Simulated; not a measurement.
# SnTiPt, PBEsol: a self-consistent calculation at fixed positions

Program: an electronic-structure code (development build), plane waves with its own PAW datasets. The cell is strained, with displaced atoms. It was generated, and needn't be a real material.

## Input

Lengths are in Å, energies in eV and positions fractional. Keys for the starting density, mixing and convergence are left out.

```yaml
crystal:
  lattice:
    - [-0.031769, 3.109764, 3.105635]
    - [3.163746, -0.00291, 3.076776]
    - [3.160153, 3.077312, 0.000683]
  atoms:
    - { symbol: Sn, position: [0.539358, 0.487118, 0.459932] }
    - { symbol: Ti, position: [0.982122, 0.011998, 0.996186] }
    - { symbol: Pt, position: [0.247307, 0.273421, 0.216971] }
kpoints:
  mp_grid: { grid: [5, 5, 5], shift: [0.5, 0.5, 0.0] }
magnetization:
  spin_polarized: false
scf:
  occupations: { method: gaussian, width: 0.0108 }
  lower_state_search: "off"
hamiltonian:
  pseudopotentials: { kind: paw }
  xc: pbesol
basis:
  ecutwfc: 420
```

## Result

- Free energy: -20809.8318 eV per cell, -6936.6106 eV per atom (its zero depends on the PAW datasets)
- Energy extrapolated to zero smearing: -20809.8318 eV per cell
- Valence electrons: 44
- k-points at the start of the run: 63
- Spin: not polarised

Electrons near each atom are the smooth valence density's integral over a sphere (radii in Å: Sn 1.40, Ti 1.40, Pt 1.40). The spheres may overlap, only waves up to 11 Å⁻¹ are summed, and the values aren't ionic charges.

| Atom | Electrons |
|---|---|
| Sn 1 | 12.47 |
| Ti 2 | 10.80 |
| Pt 3 | 17.23 |

Long-wave Fourier components of the smooth valence density, as the integral over the cell of the density times exp(-iG·r), in electrons:

| h k l | d, Å | Re | Im |
|---|---|---|---|
| 1 0 0 | 3.639 | -0.71 | -9.40 |
| 0 1 0 | 3.594 | -2.99 | -13.8 |
| 1 1 1 | 3.591 | -2.09 | 12.2 |
| 0 0 1 | 3.589 | 1.75 | -14.4 |
| 0 1 1 | 3.178 | 4.22 | 1.70 |
| 1 0 1 | 3.095 | 4.82 | -1.44 |
| 1 1 0 | 3.091 | 4.58 | 0.35 |
| 1 -1 0 | 2.230 | 18.4 | 0.33 |
| 1 0 -1 | 2.225 | 18.0 | -3.78 |
| 1 2 1 | 2.206 | 18.6 | 0.38 |
| 1 1 2 | 2.205 | 18.1 | 4.49 |
| 2 1 1 | 2.197 | 18.4 | 0.68 |
| 0 1 -1 | 2.177 | 17.8 | -4.03 |
| 1 -1 -1 | 1.919 | 0.63 | 9.20 |

This state isn't known to be the ground state.
